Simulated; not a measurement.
# S8Cu4Sc4, PBE: a self-consistent calculation at fixed positions

Program: an electronic-structure code (development build), plane waves with its own PAW datasets. The cell is strained, with displaced atoms. It was generated, and needn't be a real material.

## Input

Lengths are in Å, energies in eV and positions fractional. Keys for the starting density, mixing and convergence are left out.

```yaml
crystal:
  lattice:
    - [3.815306, 6.637261, -0.00078]
    - [-3.777747, 6.615576, 0.004387]
    - [-0.00422, 0.001701, 6.240704]
  atoms:
    - { symbol: S, position: [0.190043, 0.168014, 0.756439] }
    - { symbol: S, position: [0.189319, 0.663166, 0.762082] }
    - { symbol: S, position: [0.646456, 0.226611, 0.764477] }
    - { symbol: S, position: [0.656425, 0.654754, 0.728845] }
    - { symbol: S, position: [0.293888, 0.337911, 0.242541] }
    - { symbol: S, position: [0.354168, 0.807299, 0.273295] }
    - { symbol: S, position: [0.834779, 0.336159, 0.286535] }
    - { symbol: S, position: [0.814657, 0.849852, 0.257273] }
    - { symbol: Cu, position: [0.168126, 0.157968, 0.372365] }
    - { symbol: Cu, position: [0.193019, 0.659922, 0.418613] }
    - { symbol: Cu, position: [0.629953, 0.164472, 0.387915] }
    - { symbol: Cu, position: [0.676174, 0.644548, 0.414995] }
    - { symbol: Sc, position: [0.997153, 0.032682, 0.949557] }
    - { symbol: Sc, position: [0.032581, 0.479823, 0.019979] }
    - { symbol: Sc, position: [0.446577, 0.020513, 0.036215] }
    - { symbol: Sc, position: [0.508294, 0.524731, 0.012448] }
kpoints:
  mp_grid: { grid: [3, 3, 3], shift: [0.0, 0.5, 0.0] }
magnetization:
  spin_polarized: false
scf:
  occupations: { method: fermi_dirac }
  lower_state_search: "off"
hamiltonian:
  pseudopotentials: { kind: paw }
  xc: pbe
basis:
  ecutwfc: 420
```

## Result

- Free energy: -42277.1669 eV per cell, -2642.3229 eV per atom (its zero depends on the PAW datasets)
- Energy extrapolated to zero smearing: -42277.1606 eV per cell
- Valence electrons: 168
- k-points at the start of the run: 14
- Spin: not polarised

Electrons near each atom are the smooth valence density's integral over a sphere (radii in Å: S 1.32, Cu 1.40, Sc 1.40). The spheres may overlap, only waves up to 11 Å⁻¹ are summed, and the values aren't ionic charges.

| Atom | Electrons |
|---|---|
| S 1 | 5.44 |
| S 2 | 5.43 |
| S 3 | 5.33 |
| S 4 | 5.57 |
| S 5 | 5.71 |
| S 6 | 5.57 |
| S 7 | 5.48 |
| S 8 | 5.37 |
| Cu 9 | 18.82 |
| Cu 10 | 18.69 |
| Cu 11 | 18.53 |
| Cu 12 | 19.18 |
| Sc 13 | 9.39 |
| Sc 14 | 9.60 |
| Sc 15 | 9.57 |
| Sc 16 | 9.60 |

Long-wave Fourier components of the smooth valence density, as the integral over the cell of the density times exp(-iG·r), in electrons:

| h k l | d, Å | Re | Im |
|---|---|---|---|
| 1 1 0 | 6.626 | 0.20 | -7.11 |
| 1 0 0 | 6.604 | -6.92 | -8.54 |
| 0 1 0 | 6.572 | -4.55 | -4.65 |
| 0 0 1 | 6.241 | -21.5 | -42.4 |
| 1 1 1 | 4.544 | -2.33 | 5.69 |
| 1 1 -1 | 4.542 | -0.32 | -10.7 |
| 1 0 -1 | 4.538 | 6.75 | -7.97 |
| 1 0 1 | 4.534 | 1.90 | 0.92 |
| 0 1 1 | 4.529 | -1.04 | -7.96 |
| 0 1 -1 | 4.522 | 8.06 | -4.48 |
| 2 1 0 | 3.828 | -0.02 | -2.64 |
| 1 2 0 | 3.809 | -1.80 | 8.37 |
| 1 -1 0 | 3.796 | 1.69 | -1.62 |
| 2 2 0 | 3.313 | -18.5 | 43.2 |

This state isn't known to be the ground state.
